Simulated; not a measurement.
# TiSr3O, a composed functional: a self-consistent calculation at fixed positions

Program: an electronic-structure code (development build), plane waves with its own PAW datasets. The cell is a known structure type with other elements put in, at an estimated volume. It was generated, and needn't be a real material.

## Input

Lengths are in Å, energies in eV and positions fractional. Keys for the starting density, mixing and convergence are left out.

```yaml
crystal:
  lattice:
    - [4.960137, 0.0, 0.0]
    - [0.0, 4.960137, 0.0]
    - [0.0, 0.0, 4.960137]
  atoms:
    - { symbol: Ti, position: [0.5, 0.5, 0.5], spin: 1.0 }
    - { symbol: Sr, position: [0.5, 0.0, 0.0], spin: 0.0 }
    - { symbol: Sr, position: [0.0, 0.5, 0.0], spin: 0.0 }
    - { symbol: Sr, position: [0.0, 0.0, 0.5], spin: 0.0 }
    - { symbol: O, position: [0.0, 0.0, 0.0], spin: 0.0 }
kpoints:
  mp_grid: { grid: [4, 4, 4], shift: [0, 0, 0] }
magnetization:
  spin_polarized: true
scf:
  occupations: { method: fermi_dirac, width: 0.05 }
hamiltonian:
  pseudopotentials: { kind: paw }
  xc: { preset: r2scan0, exx: 0.237 }
basis:
  ecutwfc: 500
```

## Result

- Free energy: -13736.8142 eV per cell, -2747.3628 eV per atom (its zero depends on the PAW datasets)
- Energy extrapolated to zero smearing: -13736.8126 eV per cell
- Valence electrons: 48
- k-points at the start of the run: 10
- Spin: collinear
- Total spin moment of the cell: about 4.6 μB

Electrons near each atom are the smooth valence density's integral over a sphere (radii in Å: Ti 1.40, Sr 1.40, O 0.95). The spheres may overlap, only waves up to 11 Å⁻¹ are summed, and the values aren't ionic charges. The spin moments are the program's own, from other spheres that don't overlap.

| Atom | Electrons | Spin moment, μB |
|---|---|---|
| Ti 1 | 10.69 | 2.57 |
| Sr 2 | 8.15 | 0.08 |
| Sr 3 | 8.15 | 0.08 |
| Sr 4 | 8.15 | 0.08 |
| O 5 | 5.75 | 0.03 |

Long-wave Fourier components of the smooth valence density, as its integral over the cell times exp(-iG·r), in electrons:

| h k l | d, Å | Re | Im |
|---|---|---|---|
| 0 0 1 | 4.960 | 2.84 | 0.00 |
| 0 1 0 | 4.960 | 2.84 | 0.00 |
| 1 0 0 | 4.960 | 2.84 | 0.00 |
| 0 1 1 | 3.507 | 7.71 | 0.00 |
| 0 1 -1 | 3.507 | 7.71 | 0.00 |
| 1 0 1 | 3.507 | 7.71 | 0.00 |
| 1 0 -1 | 3.507 | 7.71 | 0.00 |
| 1 1 0 | 3.507 | 7.71 | 0.00 |
| 1 -1 0 | 3.507 | 7.71 | 0.00 |
| 1 1 1 | 2.864 | -15.5 | 0.00 |
| 1 1 -1 | 2.864 | -15.5 | 0.00 |
| 1 -1 1 | 2.864 | -15.5 | 0.00 |
| 1 -1 -1 | 2.864 | -15.5 | 0.00 |
| 0 0 2 | 2.480 | 21.0 | 0.00 |

This state isn't known to be the ground state. A hybrid can settle in a wrong state on a partly filled d or f shell, so these values are doubtful.
